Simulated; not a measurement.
# Sc4Sb4Se4, PBE: a self-consistent calculation at fixed positions

Program: an electronic-structure code (development build), plane waves with its own PAW datasets. The cell is a known structure type with other elements put in, at an estimated volume. It was generated, and needn't be a real material.

## Input

Lengths are in Å, energies in eV and positions fractional. Keys for the starting density, mixing and convergence are left out.

```yaml
crystal:
  lattice:
    - [6.53139, 0.0, 0.0]
    - [0.0, 6.53139, 0.0]
    - [0.0, 0.0, 6.53139]
  atoms:
    - { symbol: Sc, position: [0.99618, 0.99618, 0.99618] }
    - { symbol: Sc, position: [0.50382, 0.00382, 0.49618] }
    - { symbol: Sc, position: [0.49618, 0.50382, 0.00382] }
    - { symbol: Sc, position: [0.00382, 0.49618, 0.50382] }
    - { symbol: Sb, position: [0.62342, 0.62342, 0.62342] }
    - { symbol: Sb, position: [0.87658, 0.37658, 0.12342] }
    - { symbol: Sb, position: [0.12342, 0.87658, 0.37658] }
    - { symbol: Sb, position: [0.37658, 0.12342, 0.87658] }
    - { symbol: Se, position: [0.38203, 0.38203, 0.38203] }
    - { symbol: Se, position: [0.11797, 0.61797, 0.88203] }
    - { symbol: Se, position: [0.88203, 0.11797, 0.61797] }
    - { symbol: Se, position: [0.61797, 0.88203, 0.11797] }
kpoints:
  mp_grid: { grid: [3, 3, 3], shift: [0.5, 0.5, 0.5] }
magnetization:
  spin_polarized: false
scf:
  occupations: { method: methfessel_paxton, width: 0.241 }
  lower_state_search: "off"
hamiltonian:
  pseudopotentials: { kind: paw }
  xc: pbe
basis:
  ecutwfc: 420
```

## Result

- Free energy: -56365.4482 eV per cell, -4697.1207 eV per atom (its zero depends on the PAW datasets)
- Energy extrapolated to zero smearing: -56365.4508 eV per cell
- Valence electrons: 168
- k-points at the start of the run: 4
- Spin: not polarised

Electrons near each atom are the smooth valence density's integral over a sphere (radii in Å: Sc 1.40, Sb 1.40, Se 1.40). The spheres may overlap, only waves up to 11 Å⁻¹ are summed, and the values aren't ionic charges.

| Atom | Electrons |
|---|---|
| Sc 1 | 9.73 |
| Sc 2 | 9.73 |
| Sc 3 | 9.73 |
| Sc 4 | 9.73 |
| Sb 5 | 13.29 |
| Sb 6 | 13.29 |
| Sb 7 | 13.29 |
| Sb 8 | 13.29 |
| Se 9 | 15.08 |
| Se 10 | 15.08 |
| Se 11 | 15.08 |
| Se 12 | 15.08 |

Long-wave Fourier components of the smooth valence density, as its integral over the cell times exp(-iG·r), in electrons:

| h k l | d, Å | Re | Im |
|---|---|---|---|
| 0 1 1 | 4.618 | 0.00 | 3.91 |
| 0 1 -1 | 4.618 | 0.00 | 3.91 |
| 1 0 1 | 4.618 | 0.00 | 3.91 |
| 1 0 -1 | 4.618 | 0.00 | -3.91 |
| 1 1 0 | 4.618 | 0.00 | 3.91 |
| 1 -1 0 | 4.618 | 0.00 | 3.91 |
| 1 1 1 | 3.771 | -5.15 | 0.97 |
| 1 1 -1 | 3.771 | -5.15 | -0.97 |
| 1 -1 1 | 3.771 | -5.15 | -0.97 |
| 1 -1 -1 | 3.771 | -5.15 | 0.97 |
| 0 0 2 | 3.266 | 31.8 | 0.00 |
| 0 2 0 | 3.266 | 31.8 | 0.00 |
| 2 0 0 | 3.266 | 31.8 | 0.00 |
| 0 1 2 | 2.921 | 0.00 | -5.60 |

This state isn't known to be the ground state.
